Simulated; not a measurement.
# Nd4O7Ni2, a composed functional: a self-consistent calculation at fixed positions

Program: an electronic-structure code (development build), plane waves with its own PAW datasets. The system is an isolated atom, molecule or cluster in a periodic box.

## Input

Lengths are in Å, energies in eV and positions fractional. Keys for the starting density, mixing and convergence are left out.

```yaml
crystal:
  lattice:
    - [16.832299, 0.0, 0.0]
    - [0.0, 16.832299, 0.0]
    - [0.0, 0.0, 16.832299]
  atoms:
    - { symbol: Nd, position: [0.5, 0.388816304, 0.406959369] }
    - { symbol: Nd, position: [0.5, 0.388816304, 0.593040631] }
    - { symbol: O, position: [0.388816304, 0.388816304, 0.5] }
    - { symbol: Nd, position: [0.5, 0.611183696, 0.406959369] }
    - { symbol: O, position: [0.5, 0.5, 0.313918737] }
    - { symbol: Nd, position: [0.5, 0.611183696, 0.593040631] }
    - { symbol: O, position: [0.5, 0.5, 0.5] }
    - { symbol: O, position: [0.388816304, 0.611183696, 0.5] }
    - { symbol: Ni, position: [0.388816304, 0.5, 0.5] }
    - { symbol: O, position: [0.5, 0.5, 0.686081263] }
    - { symbol: O, position: [0.611183696, 0.388816304, 0.5] }
    - { symbol: O, position: [0.611183696, 0.611183696, 0.5] }
    - { symbol: Ni, position: [0.611183696, 0.5, 0.5] }
kpoints:
  mp_grid: { grid: [1, 1, 1], shift: [0.0, 0.0, 0.0] }
magnetization:
  spin_polarized: false
scf:
  occupations: { method: fermi_dirac }
  lower_state_search: "off"
hamiltonian:
  pseudopotentials: { kind: paw }
  xc:
    exchange: { pbe: { weight: 1.0, kappa: 0.957, mu: 0.1777 } }
    correlation: { pbe: { weight: 1.0, beta: 0.0874 } }
basis:
  ecutwfc: 420
```

## Result

- Free energy: -44695.3823 eV per cell, -3438.1063 eV per atom (its zero depends on the PAW datasets)
- Energy extrapolated to zero smearing: -44694.1586 eV per cell
- Valence electrons: 134
- k-points at the start of the run: 1
- Spin: not polarised

Electrons near each atom are the smooth valence density's integral over a sphere (radii in Å: Nd 1.40, O 0.95, Ni 1.38). The spheres may overlap, only waves up to 11 Å⁻¹ are summed, and the values aren't ionic charges.

| Atom | Electrons |
|---|---|
| Nd 1 | 11.58 |
| Nd 2 | 11.58 |
| O 3 | 5.57 |
| Nd 4 | 11.58 |
| O 5 | 5.45 |
| Nd 6 | 11.58 |
| O 7 | 5.72 |
| O 8 | 5.57 |
| Ni 9 | 18.17 |
| O 10 | 5.45 |
| O 11 | 5.57 |
| O 12 | 5.57 |
| Ni 13 | 18.17 |

Long-wave Fourier components of the smooth valence density, as its integral over the cell times exp(-iG·r), in electrons:

| h k l | d, Å | Re | Im |
|---|---|---|---|
| 0 0 1 | 16.832 | -115 | 0.00 |
| 0 1 0 | 16.832 | -114 | 0.00 |
| 1 0 0 | 16.832 | -117 | 0.00 |
| 0 1 1 | 11.902 | 97.8 | 0.00 |
| 0 1 -1 | 11.902 | 97.8 | 0.00 |
| 1 0 1 | 11.902 | 99.3 | 0.00 |
| 1 0 -1 | 11.902 | 99.3 | 0.00 |
| 1 1 0 | 11.902 | 99.3 | 0.00 |
| 1 -1 0 | 11.902 | 99.3 | 0.00 |
| 1 1 1 | 9.718 | -83.6 | 0.00 |
| 1 1 -1 | 9.718 | -83.6 | 0.00 |
| 1 -1 1 | 9.718 | -83.6 | 0.00 |
| 1 -1 -1 | 9.718 | -83.6 | 0.00 |
| 0 0 2 | 8.416 | 75.4 | 0.00 |

This state isn't known to be the ground state.
